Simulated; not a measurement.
# Fe4Si2O8, PBE +U: a self-consistent calculation at fixed positions

Program: an electronic-structure code (development build), plane waves with its own PAW datasets. The cell matches entry 9005824 of the Crystallography Open Database, at 0.974 times its volume per atom.

## Input

Lengths are in Å, energies in eV and positions fractional. Keys for the starting density, mixing and convergence are left out.

```yaml
crystal:
  lattice:
    - [0.0, 4.0962119, 4.0962119]
    - [4.0962119, 0.0, 4.0962119]
    - [4.0962119, 4.0962119, 0.0]
  atoms:
    - { symbol: Fe, position: [0.625, 0.625, 0.625], spin: 4.0 }
    - { symbol: Fe, position: [0.125, 0.625, 0.625], spin: 4.0 }
    - { symbol: Fe, position: [0.625, 0.625, 0.125], spin: 4.0 }
    - { symbol: Fe, position: [0.625, 0.125, 0.625], spin: -4.0 }
    - { symbol: Si, position: [0.0, 0.0, 0.0], spin: 0.0 }
    - { symbol: Si, position: [0.25, 0.25, 0.25], spin: 0.0 }
    - { symbol: O, position: [0.3658, 0.3658, 0.3658], spin: 0.0 }
    - { symbol: O, position: [0.3474, 0.8842, 0.8842], spin: 0.0 }
    - { symbol: O, position: [0.3658, 0.3658, 0.9026], spin: 0.0 }
    - { symbol: O, position: [0.8842, 0.3474, 0.8842], spin: 0.0 }
    - { symbol: O, position: [0.9026, 0.3658, 0.3658], spin: 0.0 }
    - { symbol: O, position: [0.8842, 0.8842, 0.8842], spin: 0.0 }
    - { symbol: O, position: [0.3658, 0.9026, 0.3658], spin: 0.0 }
    - { symbol: O, position: [0.8842, 0.8842, 0.3474], spin: 0.0 }
kpoints:
  mp_grid: { grid: [4, 4, 4], shift: [0.0, 0.0, 0.0] }
magnetization:
  spin_polarized: true
scf:
  occupations: { method: gaussian, width: 0.0164 }
hamiltonian:
  pseudopotentials: { kind: paw }
  xc: pbe
  hubbard:
    projectors: all-electron-ortho-atomic
    sites: [{ species: Fe, l: d, u_eff: 2.89 }]
basis:
  ecutwfc: 420
```

## Result

- Free energy: -23733.2217 eV per cell, -1695.2301 eV per atom (its zero depends on the PAW datasets)
- Energy extrapolated to zero smearing: -23733.2217 eV per cell
- Valence electrons: 120
- k-points at the start of the run: 36 (the crystal's symmetry wasn't imposed)
- Spin: collinear
- Total spin moment of the cell: about 8.0 μB

Electrons near each atom are the smooth valence density's integral over a sphere (radii in Å: Fe 1.40, Si 1.40, O 0.95). The spheres may overlap, only waves up to 11 Å⁻¹ are summed, and the values aren't ionic charges. The spin moments are the program's own, from other spheres that don't overlap.

| Atom | Electrons | Spin moment, μB |
|---|---|---|
| Fe 1 | 15.52 | 3.43 |
| Fe 2 | 15.52 | 3.43 |
| Fe 3 | 15.52 | 3.43 |
| Fe 4 | 15.52 | -3.41 |
| Si 5 | 6.99 | 0.01 |
| Si 6 | 6.99 | 0.01 |
| O 7 | 5.86 | 0.04 |
| O 8 | 5.86 | 0.04 |
| O 9 | 5.86 | 0.04 |
| O 10 | 5.86 | 0.10 |
| O 11 | 5.86 | 0.04 |
| O 12 | 5.86 | 0.04 |
| O 13 | 5.86 | 0.10 |
| O 14 | 5.86 | 0.04 |

Long-wave Fourier components of the smooth valence density, as its integral over the cell times exp(-iG·r), in electrons:

| h k l | d, Å | Re | Im |
|---|---|---|---|
| 0 0 1 | 4.730 | -14.4 | 14.4 |
| 0 1 0 | 4.730 | -14.4 | 14.4 |
| 1 0 0 | 4.730 | -14.4 | 14.4 |
| 1 1 1 | 4.730 | -14.4 | -14.4 |
| 0 1 1 | 4.096 | 0.00 | -0.03 |
| 1 0 1 | 4.096 | 0.00 | 0.03 |
| 1 1 0 | 4.096 | 0.00 | -0.03 |
| 0 1 -1 | 2.897 | 2.23 | 0.00 |
| 1 0 -1 | 2.897 | 2.26 | 0.00 |
| 1 1 2 | 2.897 | 2.26 | 0.00 |
| 1 2 1 | 2.897 | 2.23 | 0.00 |
| 1 -1 0 | 2.897 | 2.23 | 0.00 |
| 2 1 1 | 2.897 | 2.26 | 0.00 |
| 0 1 2 | 2.470 | 15.3 | 15.3 |

This state isn't known to be the ground state.
